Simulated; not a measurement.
# Sr2Cd10, BLYP: a self-consistent calculation at fixed positions

Program: an electronic-structure code (development build), plane waves with its own PAW datasets. The system is an isolated atom, molecule or cluster in a periodic box.

## Input

Lengths are in Å, energies in eV and positions fractional. Keys for the starting density, mixing and convergence are left out.

```yaml
crystal:
  lattice:
    - [13.971882, 0.0, 0.0]
    - [0.0, 13.971882, 0.0]
    - [0.0, 0.0, 13.971882]
  atoms:
    - { symbol: Sr, position: [0.5, 0.5, 0.5] }
    - { symbol: Cd, position: [0.5, 0.322279159, 0.324746211] }
    - { symbol: Cd, position: [0.5, 0.677720841, 0.324746211] }
    - { symbol: Cd, position: [0.31641732, 0.322279159, 0.429283559] }
    - { symbol: Cd, position: [0.68358268, 0.677720841, 0.429283559] }
    - { symbol: Cd, position: [0.68358268, 0.6136248, 0.632208999] }
    - { symbol: Cd, position: [0.5, 0.6136248, 0.736746347] }
    - { symbol: Cd, position: [0.68358268, 0.322279159, 0.429283559] }
    - { symbol: Cd, position: [0.68358268, 0.3863752, 0.632208999] }
    - { symbol: Cd, position: [0.31641732, 0.6136248, 0.632208999] }
    - { symbol: Cd, position: [0.31641732, 0.3863752, 0.632208999] }
    - { symbol: Sr, position: [0.31641732, 0.5, 0.25402977] }
kpoints:
  mp_grid: { grid: [1, 1, 1], shift: [0.0, 0.0, 0.0] }
magnetization:
  spin_polarized: false
scf:
  occupations: { method: gaussian, width: 0.0483 }
  lower_state_search: "off"
hamiltonian:
  pseudopotentials: { kind: paw }
  xc: blyp
basis:
  ecutwfc: 420
```

## Result

- Free energy: -89812.2335 eV per cell, -7484.3528 eV per atom (its zero depends on the PAW datasets)
- Energy extrapolated to zero smearing: -89812.2335 eV per cell
- Valence electrons: 220
- k-points at the start of the run: 1
- Spin: not polarised

Electrons near each atom are the smooth valence density's integral over a sphere (radii in Å: Sr 1.40, Cd 1.40). The spheres may overlap, only waves up to 11 Å⁻¹ are summed, and the values aren't ionic charges.

| Atom | Electrons |
|---|---|
| Sr 1 | 7.97 |
| Cd 2 | 18.68 |
| Cd 3 | 18.65 |
| Cd 4 | 18.67 |
| Cd 5 | 18.65 |
| Cd 6 | 18.67 |
| Cd 7 | 18.65 |
| Cd 8 | 18.65 |
| Cd 9 | 18.64 |
| Cd 10 | 18.65 |
| Cd 11 | 18.64 |
| Sr 12 | 7.90 |

Long-wave Fourier components of the smooth valence density, as its integral over the cell times exp(-iG·r), in electrons:

| h k l | d, Å | Re | Im |
|---|---|---|---|
| 0 0 1 | 13.972 | -135 | 7.79 |
| 0 1 0 | 13.972 | -136 | -4.82 |
| 1 0 0 | 13.972 | -128 | 9.32 |
| 0 1 1 | 9.880 | 59.9 | -8.01 |
| 0 1 -1 | 9.880 | 99.8 | 37.0 |
| 1 0 1 | 9.880 | 69.4 | -9.58 |
| 1 0 -1 | 9.880 | 70.5 | -21.3 |
| 1 1 0 | 9.880 | 61.8 | -5.10 |
| 1 -1 0 | 9.880 | 93.4 | 5.95 |
| 1 1 1 | 8.067 | -8.25 | 16.6 |
| 1 1 -1 | 8.067 | -47.6 | -13.9 |
| 1 -1 1 | 8.067 | -66.4 | 13.6 |
| 1 -1 -1 | 8.067 | -45.1 | 9.70 |
| 0 0 2 | 6.986 | -11.7 | -3.17 |

This state isn't known to be the ground state.
